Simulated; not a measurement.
# La6As6, r2SCAN: a self-consistent calculation at fixed positions

Program: an electronic-structure code (development build), plane waves with its own PAW datasets. The cell is a slab in vacuum. It was generated, and needn't be a real material.

## Input

Lengths are in Å, energies in eV and positions fractional. Keys for the starting density, mixing and convergence are left out.

```yaml
crystal:
  lattice:
    - [4.363185, 0.0, 0.0]
    - [2.163603, -3.69831, 0.0]
    - [0.0, 0.0, 30.488307]
  atoms:
    - { symbol: La, position: [0.247042, 0.285685, 0.087323] }
    - { symbol: La, position: [0.600383, 0.654893, 0.206069] }
    - { symbol: La, position: [0.928007, 0.944299, 0.318646] }
    - { symbol: La, position: [0.210094, 0.331323, 0.439079] }
    - { symbol: La, position: [0.558188, 0.657434, 0.558186] }
    - { symbol: La, position: [0.897389, 0.01606, 0.674152] }
    - { symbol: As, position: [0.605058, 0.567973, 0.027819] }
    - { symbol: As, position: [0.951941, 0.918192, 0.145991] }
    - { symbol: As, position: [0.28744, 0.278357, 0.262643] }
    - { symbol: As, position: [0.599398, 0.601735, 0.383003] }
    - { symbol: As, position: [0.915335, 0.976017, 0.498713] }
    - { symbol: As, position: [0.247826, 0.298835, 0.612131] }
kpoints:
  mp_grid: { grid: [5, 5, 1], shift: [0.5, 0.0, 0.0] }
magnetization:
  spin_polarized: false
scf:
  occupations: { method: fermi_dirac }
  lower_state_search: "off"
hamiltonian:
  pseudopotentials: { kind: paw }
  xc: r2scan
basis:
  ecutwfc: 500
```

## Result

- Free energy: -66792.1822 eV per cell, -5566.0152 eV per atom (its zero depends on the PAW datasets)
- Energy extrapolated to zero smearing: -66792.0390 eV per cell
- Valence electrons: 156
- k-points at the start of the run: 13
- Spin: not polarised

Electrons near each atom are the smooth valence density's integral over a sphere (radii in Å: La 1.40, As 1.40). The spheres may overlap, only waves up to 11 Å⁻¹ are summed, and the values aren't ionic charges.

| Atom | Electrons |
|---|---|
| La 1 | 8.17 |
| La 2 | 8.19 |
| La 3 | 8.15 |
| La 4 | 8.18 |
| La 5 | 8.19 |
| La 6 | 8.10 |
| As 7 | 13.82 |
| As 8 | 14.22 |
| As 9 | 14.31 |
| As 10 | 14.23 |
| As 11 | 14.23 |
| As 12 | 14.24 |

Long-wave Fourier components of the smooth valence density, as its integral over the cell times exp(-iG·r), in electrons:

| h k l | d, Å | Re | Im |
|---|---|---|---|
| 0 0 1 | 30.488 | -32.3 | -46.4 |
| 0 0 2 | 15.244 | 12.5 | -31.7 |
| 0 0 3 | 10.163 | 6.80 | -0.21 |
| 0 0 4 | 7.622 | -5.48 | -7.12 |
| 0 0 5 | 6.098 | 5.36 | -14.1 |
| 0 0 6 | 5.081 | 4.78 | -1.08 |
| 0 0 7 | 4.356 | 2.21 | -1.61 |
| 0 0 8 | 3.811 | 23.0 | -18.1 |
| 1 0 0 | 3.766 | 1.18 | 0.30 |
| 1 1 0 | 3.750 | 2.79 | 0.96 |
| 1 0 1 | 3.738 | -5.01 | 7.63 |
| 1 0 -1 | 3.738 | -8.42 | 1.63 |
| 1 1 1 | 3.722 | 2.22 | -6.90 |
| 1 1 -1 | 3.722 | 4.31 | -6.32 |

This state isn't known to be the ground state.
